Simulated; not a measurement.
# Ga6Ge6Li6, PBE: a self-consistent calculation at fixed positions

Program: an electronic-structure code (development build), plane waves with its own PAW datasets. The cell is a slab in vacuum. It was generated, and needn't be a real material.

## Input

Lengths are in Å, energies in eV and positions fractional. Keys for the starting density, mixing and convergence are left out.

```yaml
crystal:
  lattice:
    - [4.111376, 0.0, 0.0]
    - [-2.141754, 3.693787, 0.0]
    - [0.0, 0.0, 32.07134]
  atoms:
    - { symbol: Ga, position: [0.325417, 0.659982, 0.081882] }
    - { symbol: Ga, position: [0.338198, 0.716503, 0.288019] }
    - { symbol: Ga, position: [0.317974, 0.743432, 0.496014] }
    - { symbol: Ga, position: [0.647474, 0.351019, 0.182327] }
    - { symbol: Ga, position: [0.630117, 0.419126, 0.39714] }
    - { symbol: Ga, position: [0.612745, 0.404399, 0.60302] }
    - { symbol: Ge, position: [0.326529, 0.70478, 0.161078] }
    - { symbol: Ge, position: [0.298501, 0.733418, 0.370536] }
    - { symbol: Ge, position: [0.310148, 0.790546, 0.577749] }
    - { symbol: Ge, position: [0.688216, 0.356138, 0.064518] }
    - { symbol: Ge, position: [0.615596, 0.337771, 0.26512] }
    - { symbol: Ge, position: [0.653774, 0.385891, 0.475375] }
    - { symbol: Li, position: [0.982208, 0.036027, 0.127346] }
    - { symbol: Li, position: [0.970684, 0.037035, 0.329494] }
    - { symbol: Li, position: [0.965305, 0.119561, 0.535338] }
    - { symbol: Li, position: [0.999865, 0.991193, 0.018875] }
    - { symbol: Li, position: [0.011672, 0.071066, 0.225361] }
    - { symbol: Li, position: [0.966641, 0.037954, 0.427282] }
kpoints:
  mp_grid: { grid: [5, 5, 1], shift: [0.0, 0.5, 0.0] }
magnetization:
  spin_polarized: false
scf:
  occupations: { method: fermi_dirac }
  lower_state_search: "off"
hamiltonian:
  pseudopotentials: { kind: paw }
  xc: pbe
basis:
  ecutwfc: 420
```

## Result

- Free energy: -49698.6918 eV per cell, -2761.0384 eV per atom (its zero depends on the PAW datasets)
- Energy extrapolated to zero smearing: -49698.6235 eV per cell
- Valence electrons: 180
- k-points at the start of the run: 13
- Spin: not polarised

Electrons near each atom are the smooth valence density's integral over a sphere (radii in Å: Ga 1.40, Ge 1.40, Li 1.40). The spheres may overlap, only waves up to 11 Å⁻¹ are summed, and the values aren't ionic charges.

| Atom | Electrons |
|---|---|
| Ga 1 | 12.26 |
| Ga 2 | 12.18 |
| Ga 3 | 12.20 |
| Ga 4 | 12.20 |
| Ga 5 | 12.23 |
| Ga 6 | 11.93 |
| Ge 7 | 13.15 |
| Ge 8 | 13.07 |
| Ge 9 | 13.01 |
| Ge 10 | 13.06 |
| Ge 11 | 13.08 |
| Ge 12 | 13.12 |
| Li 13 | 2.81 |
| Li 14 | 2.72 |
| Li 15 | 2.76 |
| Li 16 | 2.43 |
| Li 17 | 2.79 |
| Li 18 | 2.77 |

Long-wave Fourier components of the smooth valence density, as its integral over the cell times exp(-iG·r), in electrons:

| h k l | d, Å | Re | Im |
|---|---|---|---|
| 0 0 1 | 32.071 | -38.4 | -76.7 |
| 0 0 2 | 16.036 | 19.4 | -28.3 |
| 0 0 3 | 10.690 | -15.6 | -4.09 |
| 0 0 4 | 8.018 | -10.9 | -22.6 |
| 0 0 5 | 6.414 | 3.36 | -6.32 |
| 0 0 6 | 5.345 | -18.0 | 0.10 |
| 0 0 7 | 4.582 | -4.46 | -17.6 |
| 0 0 8 | 4.009 | 1.21 | -0.05 |
| 0 1 0 | 3.694 | -41.6 | 12.9 |
| 0 1 1 | 3.670 | 9.53 | 9.53 |
| 0 1 -1 | 3.670 | 2.32 | -28.1 |
| 1 -1 0 | 3.628 | -45.1 | -21.7 |
| 1 -1 1 | 3.605 | 6.55 | 32.7 |
| 1 -1 -1 | 3.605 | 12.2 | -6.43 |

This state isn't known to be the ground state.
